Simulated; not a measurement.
# Ni2SnCu, PBE: a self-consistent calculation at fixed positions

Program: an electronic-structure code (development build), plane waves with its own PAW datasets. The cell is a known structure type with other elements put in, then strained and with its atoms displaced. It was generated, and needn't be a real material.

## Input

Lengths are in Å, energies in eV and positions fractional. Keys for the starting density, mixing and convergence are left out.

```yaml
crystal:
  lattice:
    - [0.003957, 2.972704, 3.003345]
    - [2.982889, -0.005189, 3.01249]
    - [2.986179, 2.985139, -0.008478]
  atoms:
    - { symbol: Ni, position: [0.256158, 0.25861, 0.223803] }
    - { symbol: Ni, position: [0.789663, 0.722768, 0.719209] }
    - { symbol: Sn, position: [0.466471, 0.504355, 0.5228] }
    - { symbol: Cu, position: [0.003154, 0.996605, 0.962305] }
kpoints:
  mp_grid: { grid: [5, 5, 5], shift: [0.5, 0.5, 0.5] }
magnetization:
  spin_polarized: false
scf:
  occupations: { method: fermi_dirac }
  lower_state_search: "off"
hamiltonian:
  pseudopotentials: { kind: paw }
  xc: pbe
basis:
  ecutwfc: 420
```

## Result

- Free energy: -24328.9990 eV per cell, -6082.2498 eV per atom (its zero depends on the PAW datasets)
- Energy extrapolated to zero smearing: -24328.9651 eV per cell
- Valence electrons: 69
- k-points at the start of the run: 63
- Spin: not polarised

Electrons near each atom are the smooth valence density's integral over a sphere (radii in Å: Ni 1.38, Sn 1.40, Cu 1.40). The spheres may overlap, only waves up to 11 Å⁻¹ are summed, and the values aren't ionic charges.

| Atom | Electrons |
|---|---|
| Ni 1 | 17.86 |
| Ni 2 | 17.89 |
| Sn 3 | 12.60 |
| Cu 4 | 18.79 |

Long-wave Fourier components of the smooth valence density, as the integral over the cell of the density times exp(-iG·r), in electrons:

| h k l | d, Å | Re | Im |
|---|---|---|---|
| 0 0 1 | 3.464 | 5.58 | 4.86 |
| 0 1 0 | 3.459 | 3.06 | 0.39 |
| 1 1 1 | 3.451 | 6.53 | 3.34 |
| 1 0 0 | 3.445 | 9.58 | -2.65 |
| 1 1 0 | 3.012 | -4.61 | 3.88 |
| 0 1 1 | 2.982 | -4.19 | -4.06 |
| 1 0 1 | 2.982 | -4.81 | 2.74 |
| 0 1 -1 | 2.125 | 38.9 | -4.53 |
| 1 2 1 | 2.120 | 38.6 | 6.42 |
| 1 0 -1 | 2.119 | 37.4 | -8.01 |
| 2 1 1 | 2.113 | 38.7 | 2.84 |
| 1 1 2 | 2.111 | 37.1 | 10.7 |
| 1 -1 0 | 2.106 | 38.1 | -3.47 |
| 1 1 -1 | 1.816 | 6.02 | -3.94 |

This state isn't known to be the ground state. Spin polarisation was switched off, and a magnetic state may lie much lower.
